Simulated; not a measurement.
# MnInNi2, r2SCAN: a self-consistent calculation at fixed positions

Program: an electronic-structure code (development build), plane waves with its own PAW datasets. The cell is strained, with displaced atoms. It was generated, and needn't be a real material.

## Input

Lengths are in Å, energies in eV and positions fractional. Keys for the starting density, mixing and convergence are left out.

```yaml
crystal:
  lattice:
    - [-0.028058, 3.075819, 3.10548]
    - [3.034035, 0.006441, 3.070981]
    - [3.015783, 3.023067, 0.024694]
  atoms:
    - { symbol: Mn, position: [0.465231, 0.518357, 0.531552] }
    - { symbol: In, position: [0.989716, 0.022772, 0.000552] }
    - { symbol: Ni, position: [0.251325, 0.280683, 0.229417] }
    - { symbol: Ni, position: [0.735147, 0.744146, 0.773365] }
kpoints:
  mp_grid: { grid: [5, 5, 5], shift: [0.0, 0.5, 0.5] }
magnetization:
  spin_polarized: false
scf:
  occupations: { method: fermi_dirac }
  lower_state_search: "off"
hamiltonian:
  pseudopotentials: { kind: paw }
  xc: r2scan
basis:
  ecutwfc: 500
```

## Result

- Free energy: -21204.5507 eV per cell, -5301.1377 eV per atom (its zero depends on the PAW datasets)
- Energy extrapolated to zero smearing: -21204.3950 eV per cell
- Valence electrons: 64
- k-points at the start of the run: 63
- Spin: not polarised

Electrons near each atom are the smooth valence density's integral over a sphere (radii in Å: Mn 1.40, In 1.40, Ni 1.38). The spheres may overlap, only waves up to 11 Å⁻¹ are summed, and the values aren't ionic charges.

| Atom | Electrons |
|---|---|
| Mn 1 | 14.38 |
| In 2 | 11.73 |
| Ni 3 | 17.66 |
| Ni 4 | 17.65 |

Long-wave Fourier components of the smooth valence density, as its integral over the cell times exp(-iG·r), in electrons:

| h k l | d, Å | Re | Im |
|---|---|---|---|
| 1 0 0 | 3.570 | -4.00 | -1.99 |
| 1 1 1 | 3.526 | -1.93 | 0.34 |
| 0 1 0 | 3.517 | -6.13 | 0.35 |
| 0 0 1 | 3.489 | 1.47 | 2.18 |
| 1 1 0 | 3.075 | -9.03 | 1.46 |
| 1 0 1 | 3.046 | -9.24 | -0.24 |
| 0 1 1 | 3.039 | -9.84 | -2.00 |
| 2 1 1 | 2.185 | 35.8 | 0.87 |
| 1 -1 0 | 2.168 | 34.9 | 6.41 |
| 1 0 -1 | 2.165 | 34.5 | 4.74 |
| 1 2 1 | 2.158 | 34.8 | -5.53 |
| 0 1 -1 | 2.143 | 34.5 | -1.55 |
| 1 1 2 | 2.135 | 34.7 | -3.90 |
| 2 1 0 | 1.865 | 1.98 | -2.24 |

This state isn't known to be the ground state.
